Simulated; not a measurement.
# Se2ErV, a composed functional: a self-consistent calculation at fixed positions

Program: an electronic-structure code (development build), plane waves with its own PAW datasets. The cell is a known structure type with other elements put in, at an estimated volume. It was generated, and needn't be a real material.

## Input

Lengths are in Å, energies in eV and positions fractional. Keys for the starting density, mixing and convergence are left out.

```yaml
crystal:
  lattice:
    - [3.732605, 0.0, 0.0]
    - [-1.866303, 3.232536, 0.0]
    - [0.0, 0.0, 6.777832]
  atoms:
    - { symbol: Se, position: [0.3333, 0.6667, 0.235] }
    - { symbol: Se, position: [0.6667, 0.3333, 0.765] }
    - { symbol: Er, position: [0.0, 0.0, 0.5] }
    - { symbol: V, position: [0.0, 0.0, 0.0] }
kpoints:
  mp_grid: { grid: [6, 6, 3], shift: [0.0, 0.0, 0.0] }
magnetization:
  spin_polarized: false
scf:
  occupations: { method: fermi_dirac }
  lower_state_search: standard
hamiltonian:
  pseudopotentials: { kind: paw }
  xc: { exchange: r2scan, correlation: pbe }
basis:
  ecutwfc: 500
```

## Result

- Free energy: -25971.5422 eV per cell, -6492.8856 eV per atom (its zero depends on the PAW datasets)
- Energy extrapolated to zero smearing: -25971.3078 eV per cell
- Valence electrons: 67
- k-points at the start of the run: 34
- Spin: not polarised

Electrons near each atom are the smooth valence density's integral over a sphere (radii in Å: Se 1.40, Er 1.40, V 1.40). The spheres may overlap, only waves up to 11 Å⁻¹ are summed, and the values aren't ionic charges.

| Atom | Electrons |
|---|---|
| Se 1 | 15.33 |
| Se 2 | 15.33 |
| Er 3 | 20.12 |
| V 4 | 11.87 |

Long-wave Fourier components of the smooth valence density, as its integral over the cell times exp(-iG·r), in electrons:

| h k l | d, Å | Re | Im |
|---|---|---|---|
| 0 0 1 | 6.778 | -5.40 | 0.00 |
| 0 0 2 | 3.389 | 1.41 | 0.00 |
| 1 0 0 | 3.232 | 12.6 | 0.00 |
| 0 1 0 | 3.232 | 12.6 | 0.00 |
| 1 -1 0 | 3.232 | 12.6 | 0.00 |
| 1 0 1 | 2.918 | -25.7 | 0.00 |
| 1 0 -1 | 2.918 | 11.3 | 0.00 |
| 0 1 1 | 2.918 | 11.3 | 0.00 |
| 0 1 -1 | 2.918 | -25.7 | 0.00 |
| 1 -1 1 | 2.918 | 11.3 | 0.00 |
| 1 -1 -1 | 2.918 | -25.7 | 0.00 |
| 1 0 2 | 2.339 | 24.8 | 0.00 |
| 1 0 -2 | 2.339 | 30.4 | 0.00 |
| 0 1 2 | 2.339 | 30.4 | 0.00 |

This state isn't known to be the ground state.
